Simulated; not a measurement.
# F6Cs2MnK, PBEsol: a self-consistent calculation at fixed positions

Program: an electronic-structure code (development build), plane waves with its own PAW datasets. The cell is strained, with displaced atoms. It was generated, and needn't be a real material.

## Input

Lengths are in Å, energies in eV and positions fractional. Keys for the starting density, mixing and convergence are left out.

```yaml
crystal:
  lattice:
    - [0.018116, 6.005829, 0.001423]
    - [5.918994, 0.018116, -0.005877]
    - [2.972863, 3.01093, -4.443948]
  atoms:
    - { symbol: F, position: [0.212701, 0.224782, 0.562673] }
    - { symbol: F, position: [0.777843, 0.783607, 0.433562] }
    - { symbol: F, position: [0.223833, 0.209159, 0.9921] }
    - { symbol: F, position: [0.210802, 0.790093, 0.995585] }
    - { symbol: F, position: [0.788131, 0.781605, 0.003178] }
    - { symbol: F, position: [0.788741, 0.209303, 0.010974] }
    - { symbol: Cs, position: [0.247826, 0.753853, 0.496518] }
    - { symbol: Cs, position: [0.746149, 0.253139, 0.497415] }
    - { symbol: Mn, position: [0.998996, 0.999776, 0.003077] }
    - { symbol: K, position: [0.502854, 0.508483, 0.999431] }
kpoints:
  mp_grid: { grid: [4, 4, 4], shift: [0.5, 0.5, 0.0] }
magnetization:
  spin_polarized: false
scf:
  occupations: { method: gaussian, width: 0.0699 }
  lower_state_search: "off"
hamiltonian:
  pseudopotentials: { kind: paw }
  xc: pbesol
basis:
  ecutwfc: 420
```

## Result

- Free energy: -21367.2674 eV per cell, -2136.7267 eV per atom (its zero depends on the PAW datasets)
- Energy extrapolated to zero smearing: -21367.2225 eV per cell
- Valence electrons: 84
- k-points at the start of the run: 32
- Spin: not polarised

Electrons near each atom are the smooth valence density's integral over a sphere (radii in Å: F 0.96, Cs 1.40, Mn 1.40, K 1.40). The spheres may overlap, only waves up to 11 Å⁻¹ are summed, and the values aren't ionic charges.

| Atom | Electrons |
|---|---|
| F 1 | 6.70 |
| F 2 | 6.71 |
| F 3 | 6.75 |
| F 4 | 6.76 |
| F 5 | 6.75 |
| F 6 | 6.76 |
| Cs 7 | 6.72 |
| Cs 8 | 6.72 |
| Mn 9 | 16.63 |
| K 10 | 7.97 |

Long-wave Fourier components of the smooth valence density, as its integral over the cell times exp(-iG·r), in electrons:

| h k l | d, Å | Re | Im |
|---|---|---|---|
| 1 0 0 | 4.976 | 14.0 | 0.18 |
| 1 0 1 | 4.974 | 15.1 | -0.09 |
| 0 1 1 | 4.930 | 14.5 | 0.19 |
| 0 1 0 | 4.921 | 14.3 | 0.41 |
| 0 0 1 | 4.442 | 22.0 | -0.62 |
| 1 1 1 | 4.229 | 22.3 | -0.83 |
| 1 -1 0 | 4.203 | 22.5 | -0.24 |
| 1 1 2 | 3.064 | 12.9 | -1.33 |
| 1 1 0 | 3.061 | 12.4 | -0.22 |
| 1 -1 -1 | 3.055 | 12.6 | -1.00 |
| 1 -1 1 | 3.050 | 13.0 | -0.65 |
| 2 0 1 | 3.003 | 12.9 | 1.66 |
| 0 2 1 | 2.959 | 12.5 | -1.81 |
| 1 0 -1 | 2.656 | 2.88 | 0.19 |

This state isn't known to be the ground state.
